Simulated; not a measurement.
# CN4H12, PBE: a self-consistent calculation at fixed positions

Program: an electronic-structure code (development build), plane waves with its own PAW datasets. The system is an isolated atom, molecule or cluster in a periodic box.

## Input

Lengths are in Å, energies in eV and positions fractional. Keys for the starting density, mixing and convergence are left out.

```yaml
crystal:
  lattice:
    - [12.814958, 0.0, 0.0]
    - [0.0, 12.814958, 0.0]
    - [0.0, 0.0, 12.814958]
  atoms:
    - { symbol: C, position: [0.5, 0.5, 0.5] }
    - { symbol: "N", position: [0.559780449, 0.559780449, 0.559780449] }
    - { symbol: H, position: [0.546008209, 0.546008209, 0.63695514] }
    - { symbol: H, position: [0.63695514, 0.546008209, 0.546008209] }
    - { symbol: H, position: [0.546008209, 0.63695514, 0.546008209] }
    - { symbol: "N", position: [0.559780449, 0.440219551, 0.440219551] }
    - { symbol: H, position: [0.606639496, 0.393360504, 0.484307435] }
    - { symbol: H, position: [0.515692565, 0.393360504, 0.393360504] }
    - { symbol: H, position: [0.606639496, 0.484307435, 0.393360504] }
    - { symbol: "N", position: [0.440219551, 0.559780449, 0.440219551] }
    - { symbol: H, position: [0.393360504, 0.606639496, 0.484307435] }
    - { symbol: H, position: [0.484307435, 0.606639496, 0.393360504] }
    - { symbol: H, position: [0.393360504, 0.515692565, 0.393360504] }
    - { symbol: "N", position: [0.440219551, 0.440219551, 0.559780449] }
    - { symbol: H, position: [0.453991791, 0.453991791, 0.63695514] }
    - { symbol: H, position: [0.36304486, 0.453991791, 0.546008209] }
    - { symbol: H, position: [0.453991791, 0.36304486, 0.546008209] }
kpoints:
  mp_grid: { grid: [1, 1, 1], shift: [0.0, 0.0, 0.0] }
magnetization:
  spin_polarized: false
scf:
  occupations: { method: fermi_dirac }
  lower_state_search: "off"
hamiltonian:
  pseudopotentials: { kind: paw }
  xc: pbe
basis:
  ecutwfc: 420
```

## Result

- Free energy: -1965.4455 eV per cell, -115.6144 eV per atom (its zero depends on the PAW datasets)
- Energy extrapolated to zero smearing: -1965.2466 eV per cell
- Valence electrons: 36
- k-points at the start of the run: 1
- Spin: not polarised

Electrons near each atom are the smooth valence density's integral over a sphere (radii in Å: C 1.06, N 1.02, H 0.66). The spheres may overlap, only waves up to 11 Å⁻¹ are summed, and the values aren't ionic charges.

| Atom | Electrons |
|---|---|
| C 1 | 6.31 |
| N 2 | 5.97 |
| H 3 | 0.95 |
| H 4 | 0.94 |
| H 5 | 0.94 |
| N 6 | 5.96 |
| H 7 | 0.94 |
| H 8 | 0.94 |
| H 9 | 0.94 |
| N 10 | 5.96 |
| H 11 | 0.94 |
| H 12 | 0.94 |
| H 13 | 0.94 |
| N 14 | 5.97 |
| H 15 | 0.95 |
| H 16 | 0.94 |
| H 17 | 0.94 |

Long-wave Fourier components of the smooth valence density, as its integral over the cell times exp(-iG·r), in electrons:

| h k l | d, Å | Re | Im |
|---|---|---|---|
| 0 0 1 | 12.815 | -31.6 | -0.02 |
| 0 1 0 | 12.815 | -31.6 | 0.00 |
| 1 0 0 | 12.815 | -31.6 | 0.00 |
| 0 1 1 | 9.062 | 27.8 | -0.06 |
| 0 1 -1 | 9.062 | 27.8 | 0.06 |
| 1 0 1 | 9.062 | 27.8 | -0.06 |
| 1 0 -1 | 9.062 | 27.8 | 0.06 |
| 1 1 0 | 9.062 | 27.8 | 0.00 |
| 1 -1 0 | 9.062 | 27.9 | 0.00 |
| 1 1 1 | 7.399 | -24.6 | -1.06 |
| 1 1 -1 | 7.399 | -24.6 | 1.06 |
| 1 -1 1 | 7.399 | -24.5 | 1.30 |
| 1 -1 -1 | 7.399 | -24.5 | -1.30 |
| 0 0 2 | 6.407 | 21.5 | 0.22 |

This state isn't known to be the ground state.
